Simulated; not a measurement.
# NaSn2As2, r2SCAN: a self-consistent calculation at fixed positions

Program: an electronic-structure code (development build), plane waves with its own PAW datasets. The cell is strained, with displaced atoms. It was generated, and needn't be a real material.

## Input

Lengths are in Å, energies in eV and positions fractional. Keys for the starting density, mixing and convergence are left out.

```yaml
crystal:
  lattice:
    - [4.013331, 0.168942, -0.088005]
    - [-1.860357, 3.471907, 0.042552]
    - [-2.159866, 1.097139, 8.985126]
  atoms:
    - { symbol: Na, position: [0.960267, 0.965169, 0.969186] }
    - { symbol: Sn, position: [0.254901, 0.803199, 0.600577] }
    - { symbol: Sn, position: [0.841628, 0.273268, 0.376571] }
    - { symbol: As, position: [0.368447, 0.668724, 0.22199] }
    - { symbol: As, position: [0.623473, 0.388931, 0.773828] }
kpoints:
  mp_grid: { grid: [5, 5, 2], shift: [0.0, 0.0, 0.5] }
magnetization:
  spin_polarized: false
scf:
  occupations: { method: fermi_dirac }
  lower_state_search: "off"
hamiltonian:
  pseudopotentials: { kind: paw }
  xc: r2scan
basis:
  ecutwfc: 500
```

## Result

- Free energy: -23295.7857 eV per cell, -4659.1571 eV per atom (its zero depends on the PAW datasets)
- Energy extrapolated to zero smearing: -23295.7526 eV per cell
- Valence electrons: 67
- k-points at the start of the run: 25
- Spin: not polarised

Electrons near each atom are the smooth valence density's integral over a sphere (radii in Å: Na 1.40, Sn 1.40, As 1.40). The spheres may overlap, only waves up to 11 Å⁻¹ are summed, and the values aren't ionic charges.

| Atom | Electrons |
|---|---|
| Na 1 | 8.29 |
| Sn 2 | 12.20 |
| Sn 3 | 12.25 |
| As 4 | 14.05 |
| As 5 | 14.05 |

Long-wave Fourier components of the smooth valence density, as the integral over the cell of the density times exp(-iG·r), in electrons:

| h k l | d, Å | Re | Im |
|---|---|---|---|
| 0 0 1 | 8.935 | -6.72 | 0.31 |
| 0 0 2 | 4.468 | -12.9 | 2.76 |
| 1 0 0 | 3.564 | -3.95 | -0.13 |
| 1 0 -1 | 3.525 | 6.09 | 6.10 |
| 0 1 0 | 3.515 | -5.42 | 3.67 |
| 0 1 1 | 3.431 | 7.85 | 2.57 |
| 1 -1 -1 | 3.356 | -5.92 | -6.43 |
| 1 -1 0 | 3.236 | -11.6 | 0.70 |
| 0 1 -1 | 3.132 | -1.70 | 0.69 |
| 1 0 1 | 3.131 | -4.15 | 0.64 |
| 1 -1 -2 | 3.056 | 5.18 | -3.81 |
| 1 0 -2 | 3.053 | 39.6 | -8.01 |
| 0 0 3 | 2.978 | 4.17 | 4.99 |
| 0 1 2 | 2.961 | 38.2 | -0.40 |

This state isn't known to be the ground state.
